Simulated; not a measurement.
# Rh4Si4V4, r2SCAN with spin-orbit coupling: a self-consistent calculation at fixed positions

Program: an electronic-structure code (development build), plane waves with its own PAW datasets. The cell is a known structure type with other elements put in, at an estimated volume. It was generated, and needn't be a real material.

## Input

Lengths are in Å, energies in eV and positions fractional. Keys for the starting density, mixing and convergence are left out.

```yaml
crystal:
  lattice:
    - [6.156096, 0.0, 0.0]
    - [0.0, 3.613906, 0.0]
    - [0.0, 0.0, 7.031814]
  atoms:
    - { symbol: Rh, position: [0.1456, 0.25, 0.5617] }
    - { symbol: Rh, position: [0.3544, 0.75, 0.0617] }
    - { symbol: Rh, position: [0.6456, 0.25, 0.9383] }
    - { symbol: Rh, position: [0.8544, 0.75, 0.4383] }
    - { symbol: Si, position: [0.7693, 0.25, 0.6284] }
    - { symbol: Si, position: [0.7307, 0.75, 0.1284] }
    - { symbol: Si, position: [0.2693, 0.25, 0.8716] }
    - { symbol: Si, position: [0.2307, 0.75, 0.3716] }
    - { symbol: V, position: [0.0257, 0.25, 0.1735] }
    - { symbol: V, position: [0.4743, 0.75, 0.6735] }
    - { symbol: V, position: [0.5257, 0.25, 0.3265] }
    - { symbol: V, position: [0.9743, 0.75, 0.8265] }
kpoints:
  mp_grid: { grid: [3, 5, 3], shift: [0.5, 0.5, 0.5] }
magnetization:
  noncollinear: true
  spin_orbit: true
scf:
  occupations: { method: methfessel_paxton, width: 0.014 }
hamiltonian:
  pseudopotentials: { kind: paw_fr }
  xc: r2scan
basis:
  ecutwfc: 500
```

## Result

- Free energy: -39862.1624 eV per cell, -3321.8469 eV per atom (its zero depends on the PAW datasets)
- Energy extrapolated to zero smearing: -39862.1625 eV per cell
- Valence electrons: 136
- k-points at the start of the run: 12
- Spin: spinor wavefunctions, with every site's spin moment under 0.01 μB

Electrons near each atom are the smooth valence density's integral over a sphere (radii in Å: Rh 1.40, Si 1.40, V 1.40). The spheres may overlap, only waves up to 11 Å⁻¹ are summed, and the values aren't ionic charges.

| Atom | Electrons |
|---|---|
| Rh 1 | 16.92 |
| Rh 2 | 16.92 |
| Rh 3 | 16.92 |
| Rh 4 | 16.92 |
| Si 5 | 4.34 |
| Si 6 | 4.34 |
| Si 7 | 4.34 |
| Si 8 | 4.34 |
| V 9 | 12.22 |
| V 10 | 12.22 |
| V 11 | 12.22 |
| V 12 | 12.22 |

Long-wave Fourier components of the smooth valence density, as its integral over the cell times exp(-iG·r), in electrons:

| h k l | d, Å | Re | Im |
|---|---|---|---|
| 1 0 1 | 4.632 | -12.8 | 0.00 |
| 1 0 -1 | 4.632 | -12.8 | 0.00 |
| 0 0 2 | 3.516 | 13.1 | 0.00 |
| 0 1 1 | 3.214 | -9.96 | 0.00 |
| 0 1 -1 | 3.214 | 9.96 | 0.00 |
| 2 0 0 | 3.078 | 16.2 | 0.00 |
| 1 0 2 | 3.053 | -24.0 | 0.00 |
| 1 0 -2 | 3.053 | 24.0 | 0.00 |
| 1 1 1 | 2.849 | 25.1 | 0.00 |
| 1 1 -1 | 2.849 | 25.1 | 0.00 |
| 1 -1 1 | 2.849 | -25.1 | 0.00 |
| 1 -1 -1 | 2.849 | -25.1 | 0.00 |
| 2 0 1 | 2.820 | 5.28 | 0.00 |
| 2 0 -1 | 2.820 | -5.28 | 0.00 |

A later search on this cell and these settings reached a state 27 meV per atom lower, so the state above isn't the ground state.
